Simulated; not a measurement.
# Ba2MnTeO6, r2SCAN +U: a self-consistent calculation at fixed positions

Program: an electronic-structure code (development build), plane waves with its own PAW datasets. The cell matches entry 4003663 of the Crystallography Open Database, at 0.981 times its volume per atom.

## Input

Lengths are in Å, energies in eV and positions fractional. Keys for the starting density, mixing and convergence are left out.

```yaml
crystal:
  lattice:
    - [0.0, 4.077485, 4.077485]
    - [4.077485, 0.0, 4.077485]
    - [4.077485, 4.077485, 0.0]
  atoms:
    - { symbol: Ba, position: [0.25, 0.25, 0.25] }
    - { symbol: Ba, position: [0.75, 0.75, 0.75] }
    - { symbol: Mn, position: [0.0, 0.0, 0.0] }
    - { symbol: Te, position: [0.5, 0.5, 0.5] }
    - { symbol: O, position: [0.73545, 0.26455, 0.26455] }
    - { symbol: O, position: [0.26455, 0.73545, 0.26455] }
    - { symbol: O, position: [0.26455, 0.73545, 0.73545] }
    - { symbol: O, position: [0.73545, 0.26455, 0.73545] }
    - { symbol: O, position: [0.26455, 0.26455, 0.73545] }
    - { symbol: O, position: [0.73545, 0.73545, 0.26455] }
kpoints:
  mp_grid: { grid: [4, 4, 4], shift: [0.0, 0.0, 0.0] }
magnetization:
  spin_polarized: true
scf:
  occupations: { method: fermi_dirac }
hamiltonian:
  pseudopotentials: { kind: paw }
  xc: r2scan
  hubbard:
    projectors: all-electron-ortho-atomic
    sites:
      - { species: Mn, l: d, u_eff: 1.37 }
      - { species: O, l: p, u_eff: 0.0 }
    v: [{ species: [Mn, O], l: [d, p], v: 0.7, r_cut: 2.589 }]
basis:
  ecutwfc: 500
```

## Result

- Free energy: -26246.6736 eV per cell, -2624.6674 eV per atom (its zero depends on the PAW datasets)
- Energy extrapolated to zero smearing: -26246.6735 eV per cell
- Valence electrons: 87
- k-points at the start of the run: 8
- Spin: collinear
- Total spin moment of the cell: about 5.0 μB

Electrons near each atom are the smooth valence density's integral over a sphere (radii in Å: Ba 1.40, Mn 1.40, Te 1.40, O 0.95). The spheres may overlap, only waves up to 11 Å⁻¹ are summed, and the values aren't ionic charges. The spin moments are the program's own, from other spheres that don't overlap.

| Atom | Electrons | Spin moment, μB |
|---|---|---|
| Ba 1 | 7.40 | 0.00 |
| Ba 2 | 7.40 | 0.00 |
| Mn 3 | 14.16 | 4.19 |
| Te 4 | 15.42 | 0.03 |
| O 5 | 5.80 | 0.04 |
| O 6 | 5.80 | 0.04 |
| O 7 | 5.80 | 0.04 |
| O 8 | 5.80 | 0.04 |
| O 9 | 5.80 | 0.04 |
| O 10 | 5.80 | 0.04 |

Long-wave Fourier components of the smooth valence density, as its integral over the cell times exp(-iG·r), in electrons:

| h k l | d, Å | Re | Im |
|---|---|---|---|
| 0 0 1 | 4.708 | -2.63 | 0.00 |
| 0 1 0 | 4.708 | -2.63 | 0.00 |
| 1 0 0 | 4.708 | -2.63 | 0.00 |
| 1 1 1 | 4.708 | -2.63 | 0.00 |
| 0 1 1 | 4.077 | 23.1 | 0.00 |
| 1 0 1 | 4.077 | 23.1 | 0.00 |
| 1 1 0 | 4.077 | 23.1 | 0.00 |
| 0 1 -1 | 2.883 | 16.6 | 0.00 |
| 1 0 -1 | 2.883 | 16.6 | 0.00 |
| 1 1 2 | 2.883 | 16.6 | 0.00 |
| 1 2 1 | 2.883 | 16.6 | 0.00 |
| 1 -1 0 | 2.883 | 16.6 | 0.00 |
| 2 1 1 | 2.883 | 16.6 | 0.00 |
| 0 1 2 | 2.459 | 2.16 | 0.00 |

This state isn't known to be the ground state.
